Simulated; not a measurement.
# Ge4Cu4Pr3, a composed functional: a self-consistent calculation at fixed positions

Program: an electronic-structure code (development build), plane waves with its own PAW datasets. The cell is a known structure type with other elements put in, at an estimated volume. It was generated, and needn't be a real material.

## Input

Lengths are in Å, energies in eV and positions fractional. Keys for the starting density, mixing and convergence are left out.

```yaml
crystal:
  lattice:
    - [0.0, 0.0, 4.332518]
    - [0.0, -6.882245, 0.0]
    - [7.195551, 3.441122, -2.166259]
  atoms:
    - { symbol: Ge, position: [0.5, 0.804, 0.0] }
    - { symbol: Ge, position: [0.5, 0.196, 0.0] }
    - { symbol: Cu, position: [0.3316, 0.1416, 0.6632] }
    - { symbol: Cu, position: [0.6684, 0.8584, 0.3368] }
    - { symbol: Cu, position: [0.3316, 0.5216, 0.6632] }
    - { symbol: Cu, position: [0.6684, 0.4784, 0.3368] }
    - { symbol: Pr, position: [0.1293, 0.1293, 0.2586] }
    - { symbol: Pr, position: [0.8707, 0.8707, 0.7414] }
    - { symbol: Pr, position: [0.0, 0.5, 0.0] }
    - { symbol: Ge, position: [0.211, 0.711, 0.422] }
    - { symbol: Ge, position: [0.789, 0.289, 0.578] }
kpoints:
  mp_grid: { grid: [4, 3, 3], shift: [0.5, 0.0, 0.5] }
magnetization:
  spin_polarized: false
scf:
  occupations: { method: fermi_dirac }
  lower_state_search: "off"
hamiltonian:
  pseudopotentials: { kind: paw }
  xc: { exchange: { pbe: 0.4, b88: 0.6 }, correlation: pbe }
basis:
  ecutwfc: 420
```

## Result

- Free energy: -64580.6982 eV per cell, -5870.9726 eV per atom (its zero depends on the PAW datasets)
- Energy extrapolated to zero smearing: -64580.0315 eV per cell
- Valence electrons: 171
- k-points at the start of the run: 12
- Spin: not polarised

Electrons near each atom are the smooth valence density's integral over a sphere (radii in Å: Ge 1.40, Cu 1.40, Pr 1.40). The spheres may overlap, only waves up to 11 Å⁻¹ are summed, and the values aren't ionic charges.

| Atom | Electrons |
|---|---|
| Ge 1 | 13.09 |
| Ge 2 | 13.09 |
| Cu 3 | 18.55 |
| Cu 4 | 18.55 |
| Cu 5 | 18.55 |
| Cu 6 | 18.55 |
| Pr 7 | 10.45 |
| Pr 8 | 10.45 |
| Pr 9 | 10.38 |
| Ge 10 | 13.04 |
| Ge 11 | 13.04 |

Long-wave Fourier components of the smooth valence density, as its integral over the cell times exp(-iG·r), in electrons:

| h k l | d, Å | Re | Im |
|---|---|---|---|
| 0 0 1 | 7.196 | -24.5 | 0.00 |
| 0 1 0 | 6.209 | -6.61 | 0.00 |
| 0 1 -1 | 6.209 | -6.61 | 0.00 |
| 1 0 0 | 4.149 | -30.2 | 0.00 |
| 1 0 -1 | 4.149 | -30.2 | 0.00 |
| 0 1 1 | 3.935 | 26.6 | 0.00 |
| 0 1 -2 | 3.935 | 26.6 | 0.00 |
| 1 1 -1 | 3.667 | 1.66 | 0.00 |
| 1 -1 0 | 3.667 | 1.66 | 0.00 |
| 0 0 2 | 3.598 | -2.64 | 0.00 |
| 0 2 -1 | 3.441 | -20.4 | 0.00 |
| 1 -1 -1 | 3.267 | -7.23 | 0.00 |
| 1 1 0 | 3.267 | -7.23 | 0.00 |
| 1 1 -2 | 3.267 | -7.23 | 0.00 |

This state isn't known to be the ground state.
